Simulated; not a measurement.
# Na2Yb2Se4, PBE: a self-consistent calculation at fixed positions

Program: an electronic-structure code (development build), plane waves with its own PAW datasets. The cell matches entry 8100306 of the Crystallography Open Database, at 0.978 times its volume per atom.

## Input

Lengths are in Å, energies in eV and positions fractional. Keys for the starting density, mixing and convergence are left out.

```yaml
crystal:
  lattice:
    - [2.01362216, 1.16256799, 6.87355543]
    - [-2.01362216, 1.16256799, 6.87355543]
    - [0.0, -4.65025211, 13.74711087]
  atoms:
    - { symbol: Na, position: [0.0, 0.0, 0.0] }
    - { symbol: Na, position: [0.0, 0.0, 0.5] }
    - { symbol: Yb, position: [0.5, 0.5, 0.25], spin: 1.0 }
    - { symbol: Yb, position: [0.5, 0.5, 0.75], spin: 1.0 }
    - { symbol: Se, position: [0.24238, 0.24238, 0.12119] }
    - { symbol: Se, position: [0.24238, 0.24238, 0.62119] }
    - { symbol: Se, position: [0.75762, 0.75762, 0.37881] }
    - { symbol: Se, position: [0.75762, 0.75762, 0.87881] }
kpoints:
  mp_grid: { grid: [5, 5, 3], shift: [0.0, 0.0, 0.5] }
magnetization:
  spin_polarized: true
scf:
  occupations: { method: fermi_dirac }
hamiltonian:
  pseudopotentials: { kind: paw }
  xc: pbe
basis:
  ecutwfc: 420
```

## Result

- Free energy: -52450.8691 eV per cell, -6556.3586 eV per atom (its zero depends on the PAW datasets)
- Energy extrapolated to zero smearing: -52450.6934 eV per cell
- Valence electrons: 130
- k-points at the start of the run: 24
- Spin: collinear
- Total spin moment of the cell: about 0.8 μB

Electrons near each atom are the smooth valence density's integral over a sphere (radii in Å: Na 1.40, Yb 1.40, Se 1.40). The spheres may overlap, only waves up to 11 Å⁻¹ are summed, and the values aren't ionic charges. The spin moments are the program's own, from other spheres that don't overlap.

| Atom | Electrons | Spin moment, μB |
|---|---|---|
| Na 1 | 8.24 | 0.00 |
| Na 2 | 8.24 | 0.00 |
| Yb 3 | 22.00 | 0.35 |
| Yb 4 | 22.00 | 0.35 |
| Se 5 | 15.12 | 0.03 |
| Se 6 | 15.12 | 0.03 |
| Se 7 | 15.12 | 0.03 |
| Se 8 | 15.12 | 0.03 |

Long-wave Fourier components of the smooth valence density, as its integral over the cell times exp(-iG·r), in electrons:

| h k l | d, Å | Re | Im |
|---|---|---|---|
| 1 1 2 | 6.874 | -35.7 | 0.00 |
| 0 1 0 | 3.439 | -18.9 | 0.00 |
| 1 0 0 | 3.439 | -18.9 | 0.00 |
| 0 0 2 | 3.439 | -18.9 | 0.00 |
| 2 2 4 | 3.437 | 3.71 | 0.00 |
| 0 1 2 | 3.304 | 2.09 | 0.00 |
| 1 0 2 | 3.304 | 2.09 | 0.00 |
| 1 1 0 | 3.304 | 2.09 | 0.00 |
| 1 2 2 | 2.889 | 86.9 | 0.00 |
| 2 1 2 | 2.889 | 86.9 | 0.00 |
| 1 1 4 | 2.889 | 86.9 | 0.00 |
| 2 2 2 | 2.663 | -8.15 | 0.00 |
| 1 2 4 | 2.663 | -8.15 | 0.00 |
| 2 1 4 | 2.663 | -8.15 | 0.00 |

This state isn't known to be the ground state.
